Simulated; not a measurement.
# Re8Sc4, a composed functional: a self-consistent calculation at fixed positions

Program: an electronic-structure code (development build), plane waves with its own PAW datasets. The cell is disordered. It was generated, and needn't be a real material.

## Input

Lengths are in Å, energies in eV and positions fractional. Keys for the starting density, mixing and convergence are left out.

```yaml
crystal:
  lattice:
    - [5.559394, 0.224719, 1.077116]
    - [0.430643, 5.209883, 0.348071]
    - [-1.633034, -1.575986, 7.722551]
  atoms:
    - { symbol: Re, position: [0.414223, 0.556203, 0.025502] }
    - { symbol: Re, position: [0.543593, 0.850275, 0.30052] }
    - { symbol: Sc, position: [0.127409, 0.270971, 0.693619] }
    - { symbol: Sc, position: [0.953021, 0.57672, 0.131587] }
    - { symbol: Sc, position: [0.957078, 0.763578, 0.482859] }
    - { symbol: Sc, position: [0.831802, 0.070331, 0.021789] }
    - { symbol: Re, position: [0.11466, 0.150705, 0.332437] }
    - { symbol: Re, position: [0.34925, 0.072027, 0.046073] }
    - { symbol: Re, position: [0.604215, 0.068778, 0.68064] }
    - { symbol: Re, position: [0.45439, 0.570903, 0.548418] }
    - { symbol: Re, position: [0.160366, 0.788409, 0.79587] }
    - { symbol: Re, position: [0.740788, 0.624478, 0.813726] }
kpoints:
  mp_grid: { grid: [3, 4, 3], shift: [0.0, 0.0, 0.5] }
magnetization:
  spin_polarized: false
scf:
  occupations: { method: fermi_dirac }
  lower_state_search: "off"
hamiltonian:
  pseudopotentials: { kind: paw }
  xc: { exchange: { rpw86: 0.2, b88: 0.8 }, correlation: pbe }
basis:
  ecutwfc: 420
```

## Result

- Free energy: -95874.0172 eV per cell, -7989.5014 eV per atom (its zero depends on the PAW datasets)
- Energy extrapolated to zero smearing: -95873.7833 eV per cell
- Valence electrons: 164
- k-points at the start of the run: 19
- Spin: not polarised

Electrons near each atom are the smooth valence density's integral over a sphere (radii in Å: Re 1.40, Sc 1.40). The spheres may overlap, only waves up to 11 Å⁻¹ are summed, and the values aren't ionic charges.

| Atom | Electrons |
|---|---|
| Re 1 | 13.70 |
| Re 2 | 13.56 |
| Sc 3 | 9.79 |
| Sc 4 | 9.76 |
| Sc 5 | 9.82 |
| Sc 6 | 9.82 |
| Re 7 | 13.47 |
| Re 8 | 13.76 |
| Re 9 | 13.39 |
| Re 10 | 13.45 |
| Re 11 | 13.85 |
| Re 12 | 13.71 |

Long-wave Fourier components of the smooth valence density, as its integral over the cell times exp(-iG·r), in electrons:

| h k l | d, Å | Re | Im |
|---|---|---|---|
| 0 0 1 | 7.961 | 9.21 | 10.8 |
| 1 0 0 | 5.617 | -8.11 | -8.90 |
| 0 1 0 | 5.138 | 7.83 | 19.5 |
| 0 1 -1 | 4.635 | 3.34 | 6.71 |
| 1 0 -1 | 4.600 | 3.37 | 0.29 |
| 1 0 1 | 4.579 | -6.73 | -2.86 |
| 1 1 0 | 4.064 | -8.78 | -8.00 |
| 0 1 1 | 4.056 | -4.75 | -9.84 |
| 0 0 2 | 3.980 | -0.90 | -7.81 |
| 1 1 -1 | 3.808 | 14.4 | -10.9 |
| 1 -1 0 | 3.566 | 11.2 | 5.41 |
| 1 1 1 | 3.457 | -10.7 | 8.80 |
| 0 1 -2 | 3.395 | 3.06 | -5.96 |
| 1 -1 1 | 3.381 | 0.64 | -12.1 |

This state isn't known to be the ground state.
